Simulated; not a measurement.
# Be3F6, a composed functional: a self-consistent calculation at fixed positions

Program: an electronic-structure code (development build), plane waves with its own PAW datasets. The cell is a slab in vacuum. It was generated, and needn't be a real material.

## Input

Lengths are in Å, energies in eV and positions fractional. Keys for the starting density, mixing and convergence are left out.

```yaml
crystal:
  lattice:
    - [4.621748, 0.0, 0.0]
    - [-0.028728, -5.239213, 0.0]
    - [0.0, 0.0, 11.295035]
  atoms:
    - { symbol: Be, position: [0.261444, 0.343148, 0.138453] }
    - { symbol: Be, position: [0.605493, 0.704243, 0.291451] }
    - { symbol: Be, position: [0.093827, 0.021767, 0.315929] }
    - { symbol: F, position: [0.132939, 0.225668, 0.233211] }
    - { symbol: F, position: [0.489899, 0.555002, 0.174217] }
    - { symbol: F, position: [0.367922, 0.901162, 0.32858] }
    - { symbol: F, position: [0.879586, 0.799737, 0.278948] }
    - { symbol: F, position: [0.10815, 0.454766, 0.019638] }
    - { symbol: F, position: [0.50429, 0.11103, 0.067727] }
kpoints:
  mp_grid: { grid: [4, 4, 1], shift: [0.5, 0.5, 0.0] }
magnetization:
  spin_polarized: false
scf:
  occupations: { method: fermi_dirac }
  lower_state_search: "off"
hamiltonian:
  pseudopotentials: { kind: paw }
  xc: { exchange: r2scan, correlation: pbe }
basis:
  ecutwfc: 500
```

## Result

- Free energy: -5143.4679 eV per cell, -571.4964 eV per atom (its zero depends on the PAW datasets)
- Energy extrapolated to zero smearing: -5143.4151 eV per cell
- Valence electrons: 48
- k-points at the start of the run: 8
- Spin: not polarised

Electrons near each atom are the smooth valence density's integral over a sphere (radii in Å: Be 1.31, F 0.96). The spheres may overlap, only waves up to 11 Å⁻¹ are summed, and the values aren't ionic charges.

| Atom | Electrons |
|---|---|
| Be 1 | 5.53 |
| Be 2 | 5.23 |
| Be 3 | 5.80 |
| F 4 | 6.95 |
| F 5 | 6.80 |
| F 6 | 6.90 |
| F 7 | 6.90 |
| F 8 | 6.71 |
| F 9 | 6.66 |

Long-wave Fourier components of the smooth valence density, as its integral over the cell times exp(-iG·r), in electrons:

| h k l | d, Å | Re | Im |
|---|---|---|---|
| 0 0 1 | 11.295 | 13.3 | -33.8 |
| 0 0 2 | 5.647 | -11.0 | -5.54 |
| 0 1 0 | 5.239 | 1.03 | -0.40 |
| 0 1 1 | 4.753 | -4.68 | -12.5 |
| 0 1 -1 | 4.753 | -10.9 | -5.25 |
| 1 0 0 | 4.622 | -3.36 | -10.3 |
| 1 0 1 | 4.277 | -8.11 | -0.69 |
| 1 0 -1 | 4.277 | 3.60 | -6.28 |
| 0 1 2 | 3.841 | -13.8 | 0.62 |
| 0 1 -2 | 3.841 | 3.96 | -15.3 |
| 0 0 3 | 3.765 | 9.29 | 4.73 |
| 1 0 2 | 3.577 | -1.84 | 5.40 |
| 1 0 -2 | 3.577 | -1.30 | -6.14 |
| 1 -1 0 | 3.475 | 2.89 | 3.03 |

This state isn't known to be the ground state.
